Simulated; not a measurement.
# Mo2As4, PBE: a self-consistent calculation at fixed positions

Program: an electronic-structure code (development build), plane waves with its own PAW datasets. The cell is a crystal's, with a point defect. It was generated, and needn't be a real material.

## Input

Lengths are in Å, energies in eV and positions fractional. Keys for the starting density, mixing and convergence are left out.

```yaml
crystal:
  lattice:
    - [0.059683, 3.237781, 0.066614]
    - [4.35715, -1.536899, -0.07561]
    - [-0.633698, 1.469519, -6.417366]
  atoms:
    - { symbol: Mo, position: [0.852401, 0.41384, 0.731911] }
    - { symbol: As, position: [0.18652, 0.606786, 0.295419] }
    - { symbol: Mo, position: [0.128596, 0.174585, 0.95188] }
    - { symbol: As, position: [0.840464, 0.697935, 0.048366] }
    - { symbol: As, position: [0.646835, 0.761056, 0.607199] }
    - { symbol: As, position: [0.409152, 0.184898, 0.368973] }
kpoints:
  mp_grid: { grid: [6, 4, 3], shift: [0.0, 0.0, 0.5] }
magnetization:
  spin_polarized: false
scf:
  occupations: { method: fermi_dirac }
  lower_state_search: "off"
hamiltonian:
  pseudopotentials: { kind: paw }
  xc: pbe
basis:
  ecutwfc: 420
```

## Result

- Free energy: -29330.4682 eV per cell, -4888.4114 eV per atom (its zero depends on the PAW datasets)
- Energy extrapolated to zero smearing: -29330.4012 eV per cell
- Valence electrons: 88
- k-points at the start of the run: 38
- Spin: not polarised

Electrons near each atom are the smooth valence density's integral over a sphere (radii in Å: Mo 1.40, As 1.40). The spheres may overlap, only waves up to 11 Å⁻¹ are summed, and the values aren't ionic charges.

| Atom | Electrons |
|---|---|
| Mo 1 | 13.37 |
| As 2 | 14.70 |
| Mo 3 | 13.07 |
| As 4 | 15.01 |
| As 5 | 14.52 |
| As 6 | 14.21 |

Long-wave Fourier components of the smooth valence density, as its integral over the cell times exp(-iG·r), in electrons:

| h k l | d, Å | Re | Im |
|---|---|---|---|
| 0 0 1 | 6.452 | -0.42 | -2.78 |
| 0 1 0 | 4.367 | -11.9 | 5.45 |
| 0 1 -1 | 3.781 | -2.28 | -0.95 |
| 0 1 1 | 3.472 | 2.59 | -0.64 |
| 0 0 2 | 3.226 | 0.02 | 2.83 |
| 1 0 0 | 3.032 | 4.87 | 2.49 |
| 1 0 1 | 2.935 | -0.64 | 5.31 |
| 1 -1 0 | 2.928 | 6.82 | -7.00 |
| 1 -1 1 | 2.918 | 2.38 | 0.35 |
| 0 1 -2 | 2.716 | -10.3 | -0.32 |
| 1 0 -1 | 2.586 | 34.5 | -0.29 |
| 0 1 2 | 2.488 | 31.8 | 6.88 |
| 1 -1 -1 | 2.470 | 13.6 | -9.24 |
| 1 -1 2 | 2.452 | 28.9 | -11.2 |

This state isn't known to be the ground state.
